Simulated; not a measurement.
# Ir2LiO6Ag2Lu, PBEsol: a self-consistent calculation at fixed positions

Program: an electronic-structure code (development build), plane waves with its own PAW datasets. The cell is a crystal's, with a point defect. It was generated, and needn't be a real material.

## Input

Lengths are in Å, energies in eV and positions fractional. Keys for the starting density, mixing and convergence are left out.

```yaml
crystal:
  lattice:
    - [2.564427, 4.437574, -0.037785]
    - [2.604147, -4.460522, 0.037879]
    - [1.75924, 0.043864, -6.168361]
  atoms:
    - { symbol: Ir, position: [0.340451, 0.673594, 0.001699] }
    - { symbol: Ir, position: [0.643639, 0.314927, 0.99985] }
    - { symbol: Li, position: [0.012606, 0.025376, 0.987939] }
    - { symbol: O, position: [0.387776, 0.387244, 0.812317] }
    - { symbol: O, position: [0.582378, 0.584356, 0.192895] }
    - { symbol: O, position: [0.704205, 0.056582, 0.830073] }
    - { symbol: O, position: [0.937229, 0.265546, 0.155898] }
    - { symbol: O, position: [0.251462, 0.927708, 0.168144] }
    - { symbol: O, position: [0.053473, 0.745211, 0.832275] }
    - { symbol: Ag, position: [0.833508, 0.177477, 0.50099] }
    - { symbol: Ag, position: [0.176391, 0.84979, 0.50913] }
    - { symbol: Lu, position: [0.520335, 0.511802, 0.50007] }
kpoints:
  mp_grid: { grid: [4, 4, 3], shift: [0.5, 0.5, 0.5] }
magnetization:
  spin_polarized: false
scf:
  occupations: { method: cold, width: 0.1205 }
  lower_state_search: "off"
hamiltonian:
  pseudopotentials: { kind: paw }
  xc: pbesol
basis:
  ecutwfc: 420
```

## Result

- Free energy: -56816.9313 eV per cell, -4734.7443 eV per atom (its zero depends on the PAW datasets)
- Energy extrapolated to zero smearing: -56816.9363 eV per cell
- Valence electrons: 136
- k-points at the start of the run: 24
- Spin: not polarised

Electrons near each atom are the smooth valence density's integral over a sphere (radii in Å: Ir 1.40, Li 1.40, O 0.95, Ag 1.40, Lu 1.40). The spheres may overlap, only waves up to 11 Å⁻¹ are summed, and the values aren't ionic charges.

| Atom | Electrons |
|---|---|
| Ir 1 | 16.49 |
| Ir 2 | 16.48 |
| Li 3 | 4.18 |
| O 4 | 5.81 |
| O 5 | 5.80 |
| O 6 | 5.77 |
| O 7 | 5.66 |
| O 8 | 5.70 |
| O 9 | 5.64 |
| Ag 10 | 18.27 |
| Ag 11 | 18.31 |
| Lu 12 | 23.55 |

Long-wave Fourier components of the smooth valence density, as its integral over the cell times exp(-iG·r), in electrons:

| h k l | d, Å | Re | Im |
|---|---|---|---|
| 0 0 1 | 6.168 | -8.87 | 1.32 |
| 1 -1 0 | 4.448 | -4.86 | -2.68 |
| 0 1 0 | 4.364 | -12.9 | -0.90 |
| 1 0 0 | 4.315 | -18.4 | 0.48 |
| 1 0 1 | 4.033 | -4.77 | -3.00 |
| 0 1 1 | 4.032 | -2.80 | 0.48 |
| 1 -1 1 | 3.637 | -13.5 | 1.18 |
| 1 -1 -1 | 3.579 | -15.6 | 2.21 |
| 0 1 -1 | 3.226 | -1.61 | -2.73 |
| 1 0 -1 | 3.186 | -4.02 | -3.12 |
| 0 0 2 | 3.084 | 49.7 | -1.66 |
| 1 0 2 | 2.865 | -14.1 | 0.32 |
| 0 1 2 | 2.850 | -9.27 | -0.89 |
| 1 -2 0 | 2.562 | -38.8 | -3.72 |

This state isn't known to be the ground state.
